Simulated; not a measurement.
# BaF8B2, r2SCAN: a self-consistent calculation at fixed positions

Program: an electronic-structure code (development build), plane waves with its own PAW datasets. The cell is a known structure type with other elements put in, at an estimated volume, with no exact symmetry. It was generated, and needn't be a real material.

## Input

Lengths are in Å, energies in eV and positions fractional. Keys for the starting density, mixing and convergence are left out.

```yaml
crystal:
  lattice:
    - [0.05457311, 5.04184977, -0.05509031]
    - [6.06208718, -2.45282213, 0.1101836]
    - [1.66717281, 0.067873, -4.41714981]
  atoms:
    - { symbol: Ba, position: [0.004218, 0.999887, 0.002662] }
    - { symbol: F, position: [0.599932, 0.199343, 0.075279] }
    - { symbol: F, position: [0.400579, 0.798097, 0.929896] }
    - { symbol: F, position: [0.767551, 0.541104, 0.148755] }
    - { symbol: F, position: [0.230562, 0.460816, 0.846035] }
    - { symbol: F, position: [0.389782, 0.23282, 0.470977] }
    - { symbol: F, position: [0.15523, 0.768105, 0.533393] }
    - { symbol: F, position: [0.614141, 0.773018, 0.532844] }
    - { symbol: F, position: [0.8466, 0.233118, 0.463052] }
    - { symbol: B, position: [0.652153, 0.304639, 0.292774] }
    - { symbol: B, position: [0.348674, 0.690595, 0.703428] }
kpoints:
  mp_grid: { grid: [4, 3, 4], shift: [0.0, 0.0, 0.0] }
magnetization:
  spin_polarized: false
scf:
  occupations: { method: gaussian, width: 0.0427 }
  lower_state_search: "off"
hamiltonian:
  pseudopotentials: { kind: paw }
  xc: r2scan
basis:
  ecutwfc: 500
```

## Result

- Free energy: -12770.7576 eV per cell, -1160.9780 eV per atom (its zero depends on the PAW datasets)
- Energy extrapolated to zero smearing: -12770.7576 eV per cell
- Valence electrons: 72
- k-points at the start of the run: 26
- Spin: not polarised

Electrons near each atom are the smooth valence density's integral over a sphere (radii in Å: Ba 1.40, F 0.96, B 1.15). The spheres may overlap, only waves up to 11 Å⁻¹ are summed, and the values aren't ionic charges.

| Atom | Electrons |
|---|---|
| Ba 1 | 7.28 |
| F 2 | 6.89 |
| F 3 | 6.86 |
| F 4 | 6.90 |
| F 5 | 6.92 |
| F 6 | 6.88 |
| F 7 | 6.86 |
| F 8 | 6.89 |
| F 9 | 6.87 |
| B 10 | 6.37 |
| B 11 | 6.38 |

Long-wave Fourier components of the smooth valence density, as its integral over the cell times exp(-iG·r), in electrons:

| h k l | d, Å | Re | Im |
|---|---|---|---|
| 0 1 0 | 5.726 | -0.23 | 0.07 |
| 1 0 0 | 4.635 | -7.53 | -0.05 |
| 1 -1 0 | 4.591 | -7.38 | 0.05 |
| 0 0 1 | 4.439 | -1.32 | -0.17 |
| 0 1 1 | 4.284 | -11.5 | -0.07 |
| 1 0 1 | 3.494 | 14.5 | -0.04 |
| 1 -1 -1 | 3.394 | 14.1 | -0.35 |
| 1 1 0 | 3.062 | 6.65 | 0.10 |
| 0 1 -1 | 3.043 | 6.84 | 0.43 |
| 1 -2 0 | 3.024 | 6.68 | -0.06 |
| 1 -1 1 | 3.021 | -14.7 | 0.05 |
| 1 0 -1 | 2.979 | -15.2 | 0.05 |
| 1 1 1 | 2.945 | -0.79 | -0.81 |
| 0 2 1 | 2.896 | 14.9 | -0.41 |

This state isn't known to be the ground state.
